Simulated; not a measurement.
# Al2NdRb, PBE with spin-orbit coupling: a self-consistent calculation at fixed positions

Program: an electronic-structure code (development build), plane waves with its own PAW datasets. The cell is a known structure type with other elements put in, then strained and with its atoms displaced. It was generated, and needn't be a real material.

## Input

Lengths are in Å, energies in eV and positions fractional. Keys for the starting density, mixing and convergence are left out.

```yaml
crystal:
  lattice:
    - [4.196414, -0.091808, 0.000562]
    - [-2.177716, 3.908004, -0.031007]
    - [-2.123677, 1.26803, 8.069427]
  atoms:
    - { symbol: Al, position: [0.212838, 0.779125, 0.791641] }
    - { symbol: Al, position: [0.736446, 0.268603, 0.207235] }
    - { symbol: Nd, position: [0.907102, 0.018061, 0.987706], spin: 3, spin_axis: [-0.95751, 0.28839, -0.00173] }
    - { symbol: Rb, position: [0.473407, 0.45348, 0.474057] }
kpoints:
  mp_grid: { grid: [5, 5, 3], shift: [0.0, 0.5, 0.5] }
magnetization:
  noncollinear: true
  spin_orbit: true
scf:
  occupations: { method: fermi_dirac }
hamiltonian:
  pseudopotentials: { kind: paw_fr }
  xc: pbe
basis:
  ecutwfc: 420
```

## Result

- Free energy: -11678.4440 eV per cell, -2919.6110 eV per atom (its zero depends on the PAW datasets)
- Energy extrapolated to zero smearing: -11678.3280 eV per cell
- Valence electrons: 29
- k-points at the start of the run: 75
- Spin: spinor wavefunctions
- Total spin moment of the cell: about (-2.6, -1.6, -2.4) μB

Electrons near each atom are the smooth valence density's integral over a sphere (radii in Å: Al 1.40, Nd 1.40, Rb 1.40). The spheres may overlap, only waves up to 11 Å⁻¹ are summed, and the values aren't ionic charges. The spin moments are the program's own, under a smooth weight round each atom that overlaps its neighbours', so an atom can show some of a neighbour's spin and they needn't add up to the total.

| Atom | Electrons | Spin moment (x, y, z), μB |
|---|---|---|
| Al 1 | 1.90 | -0.05, -0.03, -0.04 |
| Al 2 | 1.88 | -0.04, -0.03, -0.04 |
| Nd 3 | 11.64 | -2.06, -1.24, -1.90 |
| Rb 4 | 7.51 | -0.01, 0.00, 0.00 |

Long-wave Fourier components of the smooth valence density, as its integral over the cell times exp(-iG·r), in electrons:

| h k l | d, Å | Re | Im |
|---|---|---|---|
| 0 0 1 | 8.079 | 5.93 | -0.31 |
| 0 0 2 | 4.040 | 12.0 | 3.14 |
| 0 1 0 | 3.821 | 3.32 | -2.50 |
| 1 -1 -1 | 3.704 | 0.88 | 6.01 |
| 0 1 1 | 3.660 | 11.0 | 2.24 |
| 1 -1 0 | 3.592 | 9.48 | 4.00 |
| 1 0 0 | 3.577 | 1.67 | 3.55 |
| 1 0 -1 | 3.477 | 10.2 | 3.60 |
| 0 1 -1 | 3.279 | 12.9 | -0.95 |
| 1 -1 -2 | 3.179 | 10.8 | 1.89 |
| 1 0 1 | 3.098 | 10.5 | 5.62 |
| 0 1 2 | 2.996 | 2.58 | -2.04 |
| 1 -1 1 | 2.978 | 0.32 | 4.33 |
| 1 0 -2 | 2.912 | 1.31 | 3.17 |

This state isn't known to be the ground state. An open f shell has many self-consistent states, and a run often ends in a higher one.
